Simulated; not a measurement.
# O8Be6Sr2, PBE: a self-consistent calculation at fixed positions

Program: an electronic-structure code (development build), plane waves with its own PAW datasets. The cell is a slab in vacuum. It was generated, and needn't be a real material.

## Input

Lengths are in Å, energies in eV and positions fractional. Keys for the starting density, mixing and convergence are left out.

```yaml
crystal:
  lattice:
    - [7.905387, 0.0, 0.0]
    - [3.92087, 9.1598, 0.0]
    - [0.0, 0.0, 17.12293693]
  atoms:
    - { symbol: O, position: [0.896751, 0.191723, 0.55260814] }
    - { symbol: O, position: [0.470644, 0.718781, 0.4913637] }
    - { symbol: Be, position: [0.689052, 0.956467, 0.51124631] }
    - { symbol: Be, position: [0.908869, 0.499186, 0.44739186] }
    - { symbol: O, position: [0.859714, 0.978667, 0.47362149] }
    - { symbol: O, position: [0.941063, 0.434662, 0.53053335] }
    - { symbol: O, position: [0.525317, 0.990532, 0.4852668] }
    - { symbol: O, position: [0.60149, 0.45769, 0.54237759] }
    - { symbol: O, position: [0.193264, 0.971542, 0.467913] }
    - { symbol: O, position: [0.284553, 0.445312, 0.53490712] }
    - { symbol: Sr, position: [0.258154, 0.193909, 0.55221678] }
    - { symbol: Sr, position: [0.127561, 0.746337, 0.48668922] }
    - { symbol: Be, position: [0.585169, 0.542916, 0.46430017] }
    - { symbol: Be, position: [0.392478, 0.903691, 0.51063839] }
    - { symbol: Be, position: [0.983701, 0.023788, 0.53266315] }
    - { symbol: Be, position: [0.327851, 0.408921, 0.45568741] }
kpoints:
  mp_grid: { grid: [3, 2, 1], shift: [0.0, 0.0, 0.0] }
magnetization:
  spin_polarized: false
scf:
  occupations: { method: fermi_dirac }
hamiltonian:
  pseudopotentials: { kind: paw }
  xc: pbe
basis:
  ecutwfc: 420
efield:
  axis: 3
  dipole_correction: true
```

## Result

- Free energy: -12179.3947 eV per cell, -761.2122 eV per atom (its zero depends on the PAW datasets)
- Energy extrapolated to zero smearing: -12179.2196 eV per cell
- Valence electrons: 80
- k-points at the start of the run: 4
- Spin: not polarised

Electrons near each atom are the smooth valence density's integral over a sphere (radii in Å: O 0.95, Be 1.31, Sr 1.40). The spheres may overlap, only waves up to 11 Å⁻¹ are summed, and the values aren't ionic charges.

| Atom | Electrons |
|---|---|
| O 1 | 5.46 |
| O 2 | 5.61 |
| Be 3 | 4.76 |
| Be 4 | 2.32 |
| O 5 | 5.71 |
| O 6 | 5.47 |
| O 7 | 5.86 |
| O 8 | 5.37 |
| O 9 | 5.61 |
| O 10 | 5.63 |
| Sr 11 | 7.98 |
| Sr 12 | 8.04 |
| Be 13 | 2.88 |
| Be 14 | 3.35 |
| Be 15 | 3.55 |
| Be 16 | 3.00 |

Long-wave Fourier components of the smooth valence density, as its integral over the cell times exp(-iG·r), in electrons:

| h k l | d, Å | Re | Im |
|---|---|---|---|
| 0 0 1 | 17.123 | -76.7 | 4.22 |
| 0 1 0 | 9.160 | 4.48 | -2.43 |
| 0 0 2 | 8.562 | 67.7 | -7.69 |
| 0 1 1 | 8.077 | 2.36 | -1.80 |
| 0 1 -1 | 8.077 | -11.5 | 4.98 |
| 1 0 0 | 7.268 | 2.89 | -10.8 |
| 1 1 0 | 7.249 | 6.01 | -6.02 |
| 1 0 1 | 6.690 | -2.14 | 10.9 |
| 1 0 -1 | 6.690 | -2.92 | 9.75 |
| 1 1 1 | 6.676 | -4.01 | 4.74 |
| 1 1 -1 | 6.676 | -7.74 | 6.49 |
| 0 1 2 | 6.255 | -8.02 | 7.54 |
| 0 1 -2 | 6.255 | 17.4 | -6.18 |
| 0 0 3 | 5.708 | -55.0 | 9.81 |

This state isn't known to be the ground state.
